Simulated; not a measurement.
# W2P2Se2, PBE +U with spin-orbit coupling: a self-consistent calculation at fixed positions

Program: an electronic-structure code (development build), plane waves with its own PAW datasets. The cell is a known structure type with other elements put in, then strained and with its atoms displaced. It was generated, and needn't be a real material.

## Input

Lengths are in Å, energies in eV and positions fractional. Keys for the starting density, mixing and convergence are left out.

```yaml
crystal:
  lattice:
    - [0.064849, -0.095125, 4.761569]
    - [3.523525, -0.043589, 0.047186]
    - [1.654026, 6.183343, -2.476777]
  atoms:
    - { symbol: W, position: [0.58679, 0.916056, 0.226357], spin: 1, spin_axis: [0.241, 0.90094, -0.36088] }
    - { symbol: W, position: [0.380487, 0.097983, 0.785065], spin: 1, spin_axis: [0.241, 0.90094, -0.36088] }
    - { symbol: P, position: [0.207964, 0.471485, 0.969303] }
    - { symbol: P, position: [0.733898, 0.480892, 0.000435] }
    - { symbol: Se, position: [0.234215, 0.750963, 0.425211] }
    - { symbol: Se, position: [0.726458, 0.190484, 0.549264] }
kpoints:
  mp_grid: { grid: [4, 5, 3], shift: [0.0, 0.0, 0.5] }
magnetization:
  noncollinear: true
  spin_orbit: true
scf:
  occupations: { method: fermi_dirac, width: 0.0618 }
hamiltonian:
  pseudopotentials: { kind: paw_fr }
  xc: pbe
  hubbard:
    sites: [{ species: W, l: d, u_eff: 2.95 }]
    projectors: all-electron-ortho-atomic
basis:
  ecutwfc: 420
```

## Result

- Free energy: -33261.3348 eV per cell, -5543.5558 eV per atom (its zero depends on the PAW datasets)
- Energy extrapolated to zero smearing: -33261.3168 eV per cell
- Valence electrons: 70
- k-points at the start of the run: 60
- Spin: spinor wavefunctions
- Total spin moment of the cell: about (0.2, 0.1, 0.8) μB

Electrons near each atom are the smooth valence density's integral over a sphere (radii in Å: W 1.40, P 1.39, Se 1.40). The spheres may overlap, only waves up to 11 Å⁻¹ are summed, and the values aren't ionic charges. The spin moments are the program's own, under a smooth weight round each atom that overlaps its neighbours', so an atom can show some of a neighbour's spin and they needn't add up to the total.

| Atom | Electrons | Spin moment (x, y, z), μB |
|---|---|---|
| W 1 | 12.56 | 0.14, 0.09, 0.40 |
| W 2 | 12.59 | 0.04, 0.02, 0.20 |
| P 3 | 5.01 | 0.00, 0.00, -0.01 |
| P 4 | 4.98 | 0.00, 0.00, -0.01 |
| Se 5 | 15.14 | -0.01, 0.00, -0.02 |
| Se 6 | 15.19 | -0.01, 0.00, -0.02 |

Eigenvalues of the Hubbard occupation matrices (spin and orbital together):

- W 1 5d: 0.32 0.37 0.39 0.42 0.44 0.49 0.59 0.64 0.65 0.71
- W 2 5d: 0.36 0.38 0.41 0.43 0.46 0.47 0.60 0.62 0.65 0.67

Long-wave Fourier components of the smooth valence density, as its integral over the cell times exp(-iG·r), in electrons:

| h k l | d, Å | Re | Im |
|---|---|---|---|
| 0 0 1 | 6.153 | -14.4 | -1.55 |
| 1 0 -1 | 4.497 | -4.56 | -1.65 |
| 1 0 0 | 4.380 | -16.1 | -1.66 |
| 0 1 0 | 3.407 | 14.0 | -0.56 |
| 0 1 1 | 3.365 | 11.5 | -0.81 |
| 1 0 -2 | 3.168 | -8.69 | 2.04 |
| 0 0 2 | 3.076 | 5.13 | 4.31 |
| 1 0 1 | 3.049 | -0.63 | -1.01 |
| 1 1 0 | 2.867 | 5.46 | 5.35 |
| 1 -1 -1 | 2.796 | 7.16 | -5.31 |
| 0 1 -1 | 2.704 | -18.4 | -1.27 |
| 1 1 -1 | 2.642 | -19.2 | -3.99 |
| 0 1 2 | 2.641 | -19.9 | -3.65 |
| 1 1 1 | 2.557 | -19.4 | -7.39 |

This state isn't known to be the ground state.
